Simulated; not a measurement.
# NbO3K, r2SCAN +U: a self-consistent calculation at fixed positions

Program: an electronic-structure code (development build), plane waves with its own PAW datasets. The cell matches entry 1531431 of the Crystallography Open Database, at 1.017 times its volume per atom.

## Input

Lengths are in Å, energies in eV and positions fractional. Keys for the starting density, mixing and convergence are left out.

```yaml
crystal:
  lattice:
    - [4.018351, 0.0, 0.0]
    - [0.0, 4.018351, 0.0]
    - [0.0, 0.0, 4.085725]
  atoms:
    - { symbol: Nb, position: [0.5, 0.5, 0.5] }
    - { symbol: O, position: [0.5, 0.5, 0.044] }
    - { symbol: K, position: [0.0, 0.0, 0.018] }
    - { symbol: O, position: [0.5, 0.0, 0.54] }
    - { symbol: O, position: [0.0, 0.5, 0.54] }
kpoints:
  mp_grid: { grid: [5, 5, 5], shift: [0.5, 0.5, 0.5] }
magnetization:
  spin_polarized: false
scf:
  occupations: { method: gaussian, width: 0.1062 }
  lower_state_search: "off"
hamiltonian:
  pseudopotentials: { kind: paw }
  xc: r2scan
  hubbard:
    projectors: all-electron-ortho-atomic
    sites: [{ species: Nb, l: d, u: 2.44, j: 0.75 }]
basis:
  ecutwfc: 500
```

## Result

- Free energy: -7816.1362 eV per cell, -1563.2272 eV per atom (its zero depends on the PAW datasets)
- Energy extrapolated to zero smearing: -7816.1362 eV per cell
- Valence electrons: 40
- k-points at the start of the run: 18
- Spin: not polarised

Electrons near each atom are the smooth valence density's integral over a sphere (radii in Å: Nb 1.40, O 0.95, K 1.40). The spheres may overlap, only waves up to 11 Å⁻¹ are summed, and the values aren't ionic charges.

| Atom | Electrons |
|---|---|
| Nb 1 | 11.81 |
| O 2 | 5.78 |
| K 3 | 7.91 |
| O 4 | 5.78 |
| O 5 | 5.78 |

Eigenvalues of the Hubbard occupation matrices (for one spin):

- Nb 1 4d: 0.27 0.28 0.28 0.34 0.34

Long-wave Fourier components of the smooth valence density, as its integral over the cell times exp(-iG·r), in electrons:

| h k l | d, Å | Re | Im |
|---|---|---|---|
| 0 0 1 | 4.086 | -7.35 | 0.43 |
| 0 1 0 | 4.018 | -7.33 | 0.00 |
| 1 0 0 | 4.018 | -7.33 | 0.00 |
| 0 1 1 | 2.865 | 6.79 | 0.71 |
| 0 1 -1 | 2.865 | 6.79 | -0.71 |
| 1 0 1 | 2.865 | 6.79 | 0.71 |
| 1 0 -1 | 2.865 | 6.79 | -0.71 |
| 1 1 0 | 2.841 | 6.56 | 0.00 |
| 1 -1 0 | 2.841 | 6.56 | 0.00 |
| 1 1 1 | 2.333 | 9.63 | -3.30 |
| 1 1 -1 | 2.333 | 9.63 | 3.30 |
| 1 -1 1 | 2.333 | 9.63 | -3.30 |
| 1 -1 -1 | 2.333 | 9.63 | 3.30 |
| 0 0 2 | 2.043 | 15.0 | -5.42 |

This state isn't known to be the ground state.
